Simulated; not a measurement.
# S8Mg2Sc4, r2SCAN: a self-consistent calculation at fixed positions

Program: an electronic-structure code (development build), plane waves with its own PAW datasets. The cell is disordered. It was generated, and needn't be a real material.

## Input

Lengths are in Å, energies in eV and positions fractional. Keys for the starting density, mixing and convergence are left out.

```yaml
crystal:
  lattice:
    - [6.736232, 0.068388, 0.376066]
    - [1.186728, 7.738434, -0.837627]
    - [1.057131, 0.139603, 6.625568]
  atoms:
    - { symbol: S, position: [0.289629, 0.494171, 0.471547] }
    - { symbol: S, position: [0.150645, 0.296626, 0.849984] }
    - { symbol: S, position: [0.088608, 0.600564, 0.204852] }
    - { symbol: S, position: [0.229097, 0.093587, 0.519467] }
    - { symbol: S, position: [0.516242, 0.229917, 0.629412] }
    - { symbol: S, position: [0.494476, 0.802847, 0.671054] }
    - { symbol: S, position: [0.189608, 0.031338, 0.043132] }
    - { symbol: S, position: [0.312109, 0.569626, 0.84208] }
    - { symbol: Mg, position: [0.825596, 0.903294, 0.399376] }
    - { symbol: Mg, position: [0.998592, 0.857153, 0.781497] }
    - { symbol: Sc, position: [0.898768, 0.29847, 0.349417] }
    - { symbol: Sc, position: [0.60982, 0.144569, 0.034511] }
    - { symbol: Sc, position: [0.44566, 0.778278, 0.23742] }
    - { symbol: Sc, position: [0.764662, 0.525288, 0.825941] }
kpoints:
  mp_grid: { grid: [3, 3, 3], shift: [0.5, 0.0, 0.0] }
magnetization:
  spin_polarized: false
scf:
  occupations: { method: gaussian, width: 0.1141 }
  lower_state_search: "off"
hamiltonian:
  pseudopotentials: { kind: paw }
  xc: r2scan
basis:
  ecutwfc: 500
```

## Result

- Free energy: -19661.8190 eV per cell, -1404.4156 eV per atom (its zero depends on the PAW datasets)
- Energy extrapolated to zero smearing: -19661.7804 eV per cell
- Valence electrons: 112
- k-points at the start of the run: 14
- Spin: not polarised

Electrons near each atom are the smooth valence density's integral over a sphere (radii in Å: S 1.32, Mg 1.40, Sc 1.40). The spheres may overlap, only waves up to 11 Å⁻¹ are summed, and the values aren't ionic charges.

| Atom | Electrons |
|---|---|
| S 1 | 5.06 |
| S 2 | 5.13 |
| S 3 | 5.15 |
| S 4 | 5.13 |
| S 5 | 5.14 |
| S 6 | 5.14 |
| S 7 | 5.18 |
| S 8 | 5.13 |
| Mg 9 | 8.68 |
| Mg 10 | 8.70 |
| Sc 11 | 9.15 |
| Sc 12 | 9.13 |
| Sc 13 | 9.16 |
| Sc 14 | 9.20 |

Long-wave Fourier components of the smooth valence density, as the integral over the cell of the density times exp(-iG·r), in electrons:

| h k l | d, Å | Re | Im |
|---|---|---|---|
| 0 1 0 | 7.742 | 4.71 | 2.53 |
| 0 0 1 | 6.527 | -0.67 | 2.76 |
| 1 0 0 | 6.495 | 1.91 | 0.12 |
| 1 1 0 | 5.459 | 2.10 | 0.34 |
| 0 1 -1 | 5.247 | -1.29 | 5.31 |
| 1 0 1 | 5.230 | -1.32 | -0.50 |
| 0 1 1 | 4.767 | -2.48 | -6.98 |
| 1 -1 0 | 4.602 | -3.68 | 3.95 |
| 1 1 1 | 4.461 | -2.90 | -1.14 |
| 1 -1 1 | 4.217 | 10.4 | 4.06 |
| 1 0 -1 | 4.160 | -4.71 | -1.32 |
| 1 1 -1 | 3.959 | 4.69 | -0.17 |
| 0 2 0 | 3.871 | -4.36 | 4.83 |
| 1 2 0 | 3.609 | -0.15 | 12.4 |

This state isn't known to be the ground state.
